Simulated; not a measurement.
# YbSbAu, a composed functional: a self-consistent calculation at fixed positions

Program: an electronic-structure code (development build), plane waves with its own PAW datasets. The cell is a known structure type with other elements put in, then strained and with its atoms displaced. It was generated, and needn't be a real material.

## Input

Lengths are in Å, energies in eV and positions fractional. Keys for the starting density, mixing and convergence are left out.

```yaml
crystal:
  lattice:
    - [0.023697, 3.258604, 3.379175]
    - [3.253306, -0.072772, 3.475644]
    - [3.120971, 3.222738, 0.059563]
  atoms:
    - { symbol: Yb, position: [0.256039, 0.253358, 0.218183] }
    - { symbol: Sb, position: [0.475442, 0.531508, 0.495172] }
    - { symbol: Au, position: [0.004714, 0.013379, 0.900309] }
kpoints:
  mp_grid: { grid: [3, 3, 3], shift: [0, 0, 0] }
magnetization:
  spin_polarized: false
scf:
  occupations: { method: cold, width: 0.073 }
hamiltonian:
  pseudopotentials: { kind: paw }
  xc:
    exchange: pbe
    correlation: pbe
    exx: { coeff: 0.416, omega: 0.169 }
basis:
  ecutwfc: 420
```

## Result

The hybrid ran on the mesh above. Its free energy and density were then corrected to a 5×5×5 mesh, by adding the change that a PBE run showed between the two meshes.

- Free energy: -33438.6891 eV per cell, -11146.2297 eV per atom (its zero depends on the PAW datasets)
- Valence electrons: 58
- k-points at the start of the run: 14
- Spin: not polarised

Electrons near each atom are the smooth valence density's integral over a sphere (radii in Å: Yb 1.40, Sb 1.40, Au 1.40). The spheres may overlap, only waves up to 11 Å⁻¹ are summed, and the values aren't ionic charges.

| Atom | Electrons |
|---|---|
| Yb 1 | 22.50 |
| Sb 2 | 13.31 |
| Au 3 | 17.96 |

Long-wave Fourier components of the smooth valence density, as the integral over the cell of the density times exp(-iG·r), in electrons:

| h k l | d, Å | Re | Im |
|---|---|---|---|
| 0 1 0 | 3.904 | 3.17 | -17.9 |
| 1 1 1 | 3.788 | -1.06 | 25.4 |
| 1 0 0 | 3.756 | 2.76 | -20.5 |
| 0 0 1 | 3.696 | 4.35 | -10.2 |
| 1 1 0 | 3.395 | 4.89 | -0.86 |
| 1 0 1 | 3.276 | 2.61 | 6.07 |
| 0 1 1 | 3.171 | 2.91 | 1.80 |
| 1 2 1 | 2.374 | 29.3 | 4.03 |
| 0 1 -1 | 2.369 | 27.4 | -10.6 |
| 2 1 1 | 2.346 | 28.8 | 6.61 |
| 1 -1 0 | 2.317 | 29.2 | 2.61 |
| 1 0 -1 | 2.265 | 26.6 | -7.62 |
| 1 1 2 | 2.241 | 23.0 | 12.3 |
| 1 2 0 | 2.068 | 2.53 | 12.3 |

This state isn't known to be the ground state.
